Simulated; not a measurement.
# Gd2Ni4, a composed functional: a self-consistent calculation at fixed positions

Program: an electronic-structure code (development build), plane waves with its own PAW datasets. The cell is a known structure type with other elements put in, at an estimated volume. It was generated, and needn't be a real material.

## Input

Lengths are in Å, energies in eV and positions fractional. Keys for the starting density, mixing and convergence are left out.

```yaml
crystal:
  lattice:
    - [0.0, 3.693862, 3.693862]
    - [3.693862, 0.0, 3.693862]
    - [3.693862, 3.693862, 0.0]
  atoms:
    - { symbol: Gd, position: [0.0, 0.0, 0.0] }
    - { symbol: Gd, position: [0.25, 0.25, 0.25] }
    - { symbol: Ni, position: [0.625, 0.625, 0.625] }
    - { symbol: Ni, position: [0.125, 0.625, 0.625] }
    - { symbol: Ni, position: [0.625, 0.625, 0.125] }
    - { symbol: Ni, position: [0.625, 0.125, 0.625] }
kpoints:
  mp_grid: { grid: [4, 4, 4], shift: [0.0, 0.0, 0.0] }
magnetization:
  spin_polarized: false
scf:
  occupations: { method: fermi_dirac }
  lower_state_search: standard
hamiltonian:
  pseudopotentials: { kind: paw }
  xc: { exchange: r2scan, correlation: pbe }
basis:
  ecutwfc: 500
```

## Result

- Free energy: -42054.0701 eV per cell, -7009.0117 eV per atom (its zero depends on the PAW datasets)
- Energy extrapolated to zero smearing: -42053.8701 eV per cell
- Valence electrons: 108
- k-points at the start of the run: 36 (the crystal's symmetry wasn't imposed)
- Spin: not polarised

Electrons near each atom are the smooth valence density's integral over a sphere (radii in Å: Gd 1.40, Ni 1.38). The spheres may overlap, only waves up to 11 Å⁻¹ are summed, and the values aren't ionic charges.

| Atom | Electrons |
|---|---|
| Gd 1 | 15.97 |
| Gd 2 | 15.97 |
| Ni 3 | 17.56 |
| Ni 4 | 17.56 |
| Ni 5 | 17.56 |
| Ni 6 | 17.56 |

Long-wave Fourier components of the smooth valence density, as its integral over the cell times exp(-iG·r), in electrons:

| h k l | d, Å | Re | Im |
|---|---|---|---|
| 0 1 0 | 4.265 | -8.68 | 8.68 |
| 1 0 0 | 4.265 | -8.68 | 8.68 |
| 1 1 1 | 4.265 | -8.68 | -8.68 |
| 0 0 1 | 4.265 | -8.68 | 8.68 |
| 1 -1 0 | 2.612 | 18.5 | 0.00 |
| 0 1 -1 | 2.612 | 18.5 | 0.00 |
| 1 0 -1 | 2.612 | 18.5 | 0.00 |
| 1 2 1 | 2.612 | 18.5 | 0.00 |
| 2 1 1 | 2.612 | 18.5 | 0.00 |
| 1 1 2 | 2.612 | 18.5 | 0.00 |
| 0 2 1 | 2.228 | 23.8 | 23.8 |
| 1 1 -1 | 2.228 | 23.8 | -23.8 |
| 1 2 0 | 2.228 | 23.8 | 23.8 |
| 1 -1 1 | 2.228 | 23.8 | -23.8 |

This state isn't known to be the ground state.
